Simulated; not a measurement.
# Cs2TlSe2O8H, r2SCAN: a self-consistent calculation at fixed positions

Program: an electronic-structure code (development build), plane waves with its own PAW datasets. The cell is a crystal's, with a point defect. It was generated, and needn't be a real material.

## Input

Lengths are in Å, energies in eV and positions fractional. Keys for the starting density, mixing and convergence are left out.

```yaml
crystal:
  lattice:
    - [5.450307, 3.063794, 0.059156]
    - [5.480933, -3.116049, 0.025399]
    - [3.177481, -0.056773, -7.58234]
  atoms:
    - { symbol: Cs, position: [0.990528, 0.975746, 0.016101] }
    - { symbol: Tl, position: [0.19083, 0.198451, 0.395249] }
    - { symbol: Cs, position: [0.787749, 0.819739, 0.601594] }
    - { symbol: Se, position: [0.409364, 0.449801, 0.776698] }
    - { symbol: Se, position: [0.596367, 0.559647, 0.246262] }
    - { symbol: O, position: [0.726395, 0.257917, 0.304889] }
    - { symbol: O, position: [0.717804, 0.283289, 0.680499] }
    - { symbol: O, position: [0.320141, 0.701534, 0.684469] }
    - { symbol: O, position: [0.30974, 0.668877, 0.308642] }
    - { symbol: O, position: [0.351789, 0.407977, 0.012846] }
    - { symbol: O, position: [0.600776, 0.605798, 0.02409] }
    - { symbol: O, position: [0.280981, 0.273682, 0.743867] }
    - { symbol: O, position: [0.708442, 0.698323, 0.275108] }
    - { symbol: H, position: [0.508232, 0.50158, 0.018836] }
kpoints:
  mp_grid: { grid: [4, 4, 3], shift: [0.5, 0.0, 0.5] }
magnetization:
  spin_polarized: false
scf:
  occupations: { method: fermi_dirac, width: 0.0192 }
  lower_state_search: "off"
hamiltonian:
  pseudopotentials: { kind: paw }
  xc: r2scan
total_charge: 2
basis:
  ecutwfc: 500
```

## Result

- Free energy: -38349.4608 eV per cell, -2739.2472 eV per atom (its zero depends on the PAW datasets)
- Energy extrapolated to zero smearing: -38349.4427 eV per cell
- Valence electrons: 110
- k-points at the start of the run: 24
- Spin: not polarised

Electrons near each atom are the smooth valence density's integral over a sphere (radii in Å: Cs 1.40, Tl 1.40, Se 1.40, O 0.95, H 0.66). The spheres may overlap, only waves up to 11 Å⁻¹ are summed, and the values aren't ionic charges.

| Atom | Electrons |
|---|---|
| Cs 1 | 6.65 |
| Tl 2 | 10.96 |
| Cs 3 | 6.65 |
| Se 4 | 18.29 |
| Se 5 | 19.46 |
| O 6 | 5.78 |
| O 7 | 5.59 |
| O 8 | 6.23 |
| O 9 | 5.91 |
| O 10 | 5.58 |
| O 11 | 5.79 |
| O 12 | 5.47 |
| O 13 | 6.02 |
| H 14 | 0.85 |

Long-wave Fourier components of the smooth valence density, as its integral over the cell times exp(-iG·r), in electrons:

| h k l | d, Å | Re | Im |
|---|---|---|---|
| 0 0 1 | 7.606 | -2.46 | -5.27 |
| 0 1 0 | 5.284 | -31.4 | -3.02 |
| 1 0 0 | 5.262 | -28.3 | -3.22 |
| 1 1 1 | 5.223 | -18.2 | 6.28 |
| 1 1 0 | 5.057 | 23.8 | -2.76 |
| 0 1 1 | 4.836 | 2.17 | 4.62 |
| 1 0 1 | 4.767 | 10.3 | -1.11 |
| 1 0 -1 | 3.991 | -21.6 | 1.28 |
| 0 1 -1 | 3.971 | -17.9 | 2.27 |
| 1 1 2 | 3.813 | -11.7 | -1.79 |
| 0 0 2 | 3.803 | -29.0 | 4.26 |
| 1 1 -1 | 3.625 | 34.5 | 3.39 |
| 0 1 2 | 3.444 | 33.8 | -1.46 |
| 1 0 2 | 3.401 | 33.4 | -2.01 |

This state isn't known to be the ground state.
